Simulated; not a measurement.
# PbTiO3, r2SCAN with spin-orbit coupling: a self-consistent calculation at fixed positions

Program: an electronic-structure code (development build), plane waves with its own PAW datasets. The cell is strained, with displaced atoms. It was generated, and needn't be a real material.

## Input

Lengths are in Å, energies in eV and positions fractional. Keys for the starting density, mixing and convergence are left out.

```yaml
crystal:
  lattice:
    - [3.985334, -0.008893, -0.05812]
    - [-0.008893, 3.916778, -0.009235]
    - [-0.062239, -0.009889, 4.224716]
  atoms:
    - { symbol: Pb, position: [0.004921, 0.001275, 0.990772] }
    - { symbol: Ti, position: [0.490091, 0.494437, 0.547154] }
    - { symbol: O, position: [0.504331, 0.495954, 0.115688] }
    - { symbol: O, position: [0.492055, 0.98313, 0.638929] }
    - { symbol: O, position: [0.997269, 0.503592, 0.618667] }
kpoints:
  mp_grid: { grid: [5, 5, 4], shift: [0.5, 0.5, 0.5] }
magnetization:
  noncollinear: true
  spin_orbit: true
scf:
  occupations: { method: cold, width: 0.0269 }
hamiltonian:
  pseudopotentials: { kind: paw_fr }
  xc: r2scan
basis:
  ecutwfc: 500
```

## Result

- Free energy: -16101.2075 eV per cell, -3220.2415 eV per atom (its zero depends on the PAW datasets)
- Energy extrapolated to zero smearing: -16101.2075 eV per cell
- Valence electrons: 44
- k-points at the start of the run: 50
- Spin: spinor wavefunctions, with every site's spin moment under 0.01 μB

Electrons near each atom are the smooth valence density's integral over a sphere (radii in Å: Pb 1.40, Ti 1.40, O 0.95). The spheres may overlap, only waves up to 11 Å⁻¹ are summed, and the values aren't ionic charges.

| Atom | Electrons |
|---|---|
| Pb 1 | 11.84 |
| Ti 2 | 11.68 |
| O 3 | 5.68 |
| O 4 | 5.73 |
| O 5 | 5.71 |

Long-wave Fourier components of the smooth valence density, as the integral over the cell of the density times exp(-iG·r), in electrons:

| h k l | d, Å | Re | Im |
|---|---|---|---|
| 0 0 1 | 4.223 | -2.01 | 7.15 |
| 1 0 0 | 3.984 | -4.29 | -0.85 |
| 0 1 0 | 3.917 | -4.33 | 0.17 |
| 1 0 -1 | 2.941 | 9.91 | -0.57 |
| 0 1 -1 | 2.879 | 11.3 | -1.96 |
| 0 1 1 | 2.865 | 10.4 | 1.38 |
| 1 0 1 | 2.857 | 10.3 | 1.28 |
| 1 -1 0 | 2.800 | 9.32 | -0.12 |
| 1 1 0 | 2.787 | 9.30 | -0.28 |
| 1 -1 -1 | 2.352 | 8.17 | 5.42 |
| 1 1 -1 | 2.352 | 7.65 | 5.46 |
| 1 -1 1 | 2.315 | 7.52 | -6.22 |
| 1 1 1 | 2.301 | 7.96 | -6.10 |
| 0 0 2 | 2.112 | 8.94 | -12.1 |

This state isn't known to be the ground state.
